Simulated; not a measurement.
# Be2Rb2F8Bi, PBE: a self-consistent calculation at fixed positions

Program: an electronic-structure code (development build), plane waves with its own PAW datasets. The cell is a slab in vacuum. It was generated, and needn't be a real material.

## Input

Lengths are in Å, energies in eV and positions fractional. Keys for the starting density, mixing and convergence are left out.

```yaml
crystal:
  lattice:
    - [5.52586, 0.0, 0.0]
    - [2.888996, 7.270763, 0.0]
    - [0.0, 0.0, 20.81963747]
  atoms:
    - { symbol: Be, position: [0.214393, 0.071755, 0.5917316] }
    - { symbol: Be, position: [0.376991, 0.764158, 0.4082684] }
    - { symbol: Rb, position: [0.49676, 0.499248, 0.54312006] }
    - { symbol: Rb, position: [0.068627, 0.338013, 0.45307702] }
    - { symbol: F, position: [0.326068, 0.85938, 0.57255908] }
    - { symbol: F, position: [0.262046, 0.985446, 0.42442877] }
    - { symbol: Bi, position: [0.790768, 0.920859, 0.50052698] }
    - { symbol: F, position: [0.397018, 0.16871, 0.56004371] }
    - { symbol: F, position: [0.931752, 0.166734, 0.55970038] }
    - { symbol: F, position: [0.620919, 0.257406, 0.44106465] }
    - { symbol: F, position: [0.182799, 0.672317, 0.43605511] }
    - { symbol: F, position: [0.961778, 0.586526, 0.55436038] }
    - { symbol: F, position: [0.641117, 0.663321, 0.43741789] }
kpoints:
  mp_grid: { grid: [4, 3, 1], shift: [0.0, 0.0, 0.0] }
magnetization:
  spin_polarized: false
scf:
  occupations: { method: methfessel_paxton, width: 0.0161 }
  lower_state_search: "off"
hamiltonian:
  pseudopotentials: { kind: paw }
  xc: pbe
efield:
  axis: 3
  dipole_correction: true
basis:
  ecutwfc: 420
```

## Result

- Free energy: -25592.8415 eV per cell, -1968.6801 eV per atom (its zero depends on the PAW datasets)
- Energy extrapolated to zero smearing: -25592.8415 eV per cell
- Valence electrons: 93
- k-points at the start of the run: 7
- Spin: not polarised

Electrons near each atom are the smooth valence density's integral over a sphere (radii in Å: Be 1.31, Rb 1.40, F 0.96, Bi 1.40). The spheres may overlap, only waves up to 11 Å⁻¹ are summed, and the values aren't ionic charges.

| Atom | Electrons |
|---|---|
| Be 1 | 3.79 |
| Be 2 | 4.13 |
| Rb 3 | 7.49 |
| Rb 4 | 7.49 |
| F 5 | 6.70 |
| F 6 | 6.69 |
| Bi 7 | 12.35 |
| F 8 | 6.71 |
| F 9 | 6.71 |
| F 10 | 6.63 |
| F 11 | 6.71 |
| F 12 | 6.63 |
| F 13 | 6.75 |

Long-wave Fourier components of the smooth valence density, as its integral over the cell times exp(-iG·r), in electrons:

| h k l | d, Å | Re | Im |
|---|---|---|---|
| 0 0 1 | 20.820 | -86.3 | -0.75 |
| 0 0 2 | 10.410 | 68.0 | 1.15 |
| 0 1 0 | 7.271 | 5.96 | 2.96 |
| 0 0 3 | 6.940 | -42.2 | -0.95 |
| 0 1 1 | 6.864 | -3.21 | -1.01 |
| 0 1 -1 | 6.864 | -7.56 | -4.33 |
| 0 1 2 | 5.961 | 0.09 | -1.04 |
| 0 1 -2 | 5.961 | 7.76 | 4.88 |
| 0 0 4 | 5.205 | 14.5 | 0.13 |
| 1 1 0 | 5.195 | 1.09 | -2.29 |
| 1 0 0 | 5.135 | -0.81 | -1.85 |
| 1 1 1 | 5.040 | -0.99 | 0.02 |
| 1 1 -1 | 5.040 | -0.41 | 1.76 |
| 0 1 3 | 5.020 | 2.42 | 2.61 |

This state isn't known to be the ground state.
